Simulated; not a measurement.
# KAg2PS4, r2SCAN: a self-consistent calculation at fixed positions

Program: an electronic-structure code (development build), plane waves with its own PAW datasets. The cell is strained, with displaced atoms. It was generated, and needn't be a real material.

## Input

Lengths are in Å, energies in eV and positions fractional. Keys for the starting density, mixing and convergence are left out.

```yaml
crystal:
  lattice:
    - [-3.201266, 3.215425, 4.025167]
    - [3.314132, -3.295901, 4.182484]
    - [3.250375, 3.345011, -4.090648]
  atoms:
    - { symbol: K, position: [0.513738, 0.506714, 0.031085] }
    - { symbol: Ag, position: [0.814593, 0.256705, 0.54127] }
    - { symbol: Ag, position: [0.261494, 0.715928, 0.509351] }
    - { symbol: P, position: [0.980941, 0.983721, 0.973659] }
    - { symbol: S, position: [0.335144, 0.3241, 0.359879] }
    - { symbol: S, position: [0.689548, 0.006674, 0.969453] }
    - { symbol: S, position: [0.947869, 0.919038, 0.632754] }
    - { symbol: S, position: [0.063701, 0.699512, 0.010382] }
kpoints:
  mp_grid: { grid: [4, 4, 4], shift: [0.5, 0.0, 0.0] }
magnetization:
  spin_polarized: false
scf:
  occupations: { method: fermi_dirac }
  lower_state_search: "off"
hamiltonian:
  pseudopotentials: { kind: paw }
  xc: r2scan
basis:
  ecutwfc: 500
```

## Result

- Free energy: -21135.8846 eV per cell, -2641.9856 eV per atom (its zero depends on the PAW datasets)
- Energy extrapolated to zero smearing: -21135.8846 eV per cell
- Valence electrons: 76
- k-points at the start of the run: 32
- Spin: not polarised

Electrons near each atom are the smooth valence density's integral over a sphere (radii in Å: K 1.40, Ag 1.40, P 1.39, S 1.32). The spheres may overlap, only waves up to 11 Å⁻¹ are summed, and the values aren't ionic charges.

| Atom | Electrons |
|---|---|
| K 1 | 7.85 |
| Ag 2 | 17.95 |
| Ag 3 | 18.10 |
| P 4 | 6.32 |
| S 5 | 5.42 |
| S 6 | 5.87 |
| S 7 | 5.74 |
| S 8 | 5.59 |

Long-wave Fourier components of the smooth valence density, as the integral over the cell of the density times exp(-iG·r), in electrons:

| h k l | d, Å | Re | Im |
|---|---|---|---|
| 0 1 0 | 5.196 | -2.79 | 2.58 |
| 0 1 -1 | 5.174 | 3.48 | -1.27 |
| 1 0 0 | 5.074 | 6.04 | -0.31 |
| 1 0 -1 | 5.056 | 0.40 | -1.24 |
| 0 0 1 | 4.675 | -18.5 | 4.58 |
| 1 -1 0 | 4.604 | -16.1 | 9.42 |
| 1 1 -1 | 4.102 | -21.8 | 0.59 |
| 1 -1 -1 | 3.281 | 27.1 | -2.76 |
| 1 -1 1 | 3.280 | 23.2 | -12.6 |
| 0 2 -1 | 3.115 | 31.8 | 1.02 |
| 1 1 0 | 3.092 | 30.9 | 5.81 |
| 1 1 -2 | 3.075 | 32.2 | 13.5 |
| 2 0 -1 | 3.013 | 28.6 | -15.7 |
| 0 1 1 | 2.792 | 0.79 | 6.67 |

This state isn't known to be the ground state.
